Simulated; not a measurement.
# Mn2S4Rb4, a composed functional: a self-consistent calculation at fixed positions

Program: an electronic-structure code (development build), plane waves with its own PAW datasets. The cell is a known structure type with other elements put in, at an estimated volume. It was generated, and needn't be a real material.

## Input

Lengths are in Å, energies in eV and positions fractional. Keys for the starting density, mixing and convergence are left out.

```yaml
crystal:
  lattice:
    - [0.0, 0.0, 6.3891176]
    - [7.55955998, 0.0, 0.0]
    - [3.77977999, 6.8637697, -3.1945588]
  atoms:
    - { symbol: Mn, position: [0.25, 0.0, 0.0] }
    - { symbol: Mn, position: [0.75, 0.0, 0.0] }
    - { symbol: S, position: [0.9047, 0.2732, 0.8094] }
    - { symbol: S, position: [0.0953, 0.7268, 0.1906] }
    - { symbol: S, position: [0.5953, 0.0826, 0.1906] }
    - { symbol: S, position: [0.4047, 0.9174, 0.8094] }
    - { symbol: Rb, position: [0.1504, 0.1924, 0.3008] }
    - { symbol: Rb, position: [0.8496, 0.8076, 0.6992] }
    - { symbol: Rb, position: [0.3496, 0.4932, 0.6992] }
    - { symbol: Rb, position: [0.6504, 0.5068, 0.3008] }
kpoints:
  mp_grid: { grid: [3, 3, 3], shift: [0.0, 0.0, 0.5] }
magnetization:
  spin_polarized: false
scf:
  occupations: { method: fermi_dirac }
  lower_state_search: "off"
hamiltonian:
  pseudopotentials: { kind: paw }
  xc: { exchange: r2scan, correlation: pbe }
basis:
  ecutwfc: 500
```

## Result

- Free energy: -24546.7794 eV per cell, -2454.6779 eV per atom (its zero depends on the PAW datasets)
- Energy extrapolated to zero smearing: -24546.6095 eV per cell
- Valence electrons: 90
- k-points at the start of the run: 8
- Spin: not polarised

Electrons near each atom are the smooth valence density's integral over a sphere (radii in Å: Mn 1.40, S 1.32, Rb 1.40). The spheres may overlap, only waves up to 11 Å⁻¹ are summed, and the values aren't ionic charges.

| Atom | Electrons |
|---|---|
| Mn 1 | 14.18 |
| Mn 2 | 14.18 |
| S 3 | 5.30 |
| S 4 | 5.30 |
| S 5 | 5.30 |
| S 6 | 5.30 |
| Rb 7 | 7.46 |
| Rb 8 | 7.46 |
| Rb 9 | 7.46 |
| Rb 10 | 7.46 |

Long-wave Fourier components of the smooth valence density, as its integral over the cell times exp(-iG·r), in electrons:

| h k l | d, Å | Re | Im |
|---|---|---|---|
| 0 0 1 | 6.864 | 26.1 | 0.00 |
| 0 1 0 | 6.622 | 25.6 | 0.00 |
| 0 1 1 | 6.622 | 25.6 | 0.00 |
| 1 1 1 | 3.977 | -4.35 | 0.00 |
| 1 -1 0 | 3.977 | 4.35 | 0.00 |
| 1 1 -1 | 3.977 | 4.35 | 0.00 |
| 1 -1 -2 | 3.977 | -4.35 | 0.00 |
| 0 1 2 | 3.915 | 33.4 | 0.00 |
| 0 1 -1 | 3.915 | 33.4 | 0.00 |
| 0 2 1 | 3.780 | 5.56 | 0.00 |
| 0 0 2 | 3.432 | -3.13 | 0.00 |
| 0 2 0 | 3.311 | 21.2 | 0.00 |
| 0 2 2 | 3.311 | 21.2 | 0.00 |
| 2 0 -1 | 3.195 | 8.43 | 0.00 |

This state isn't known to be the ground state.
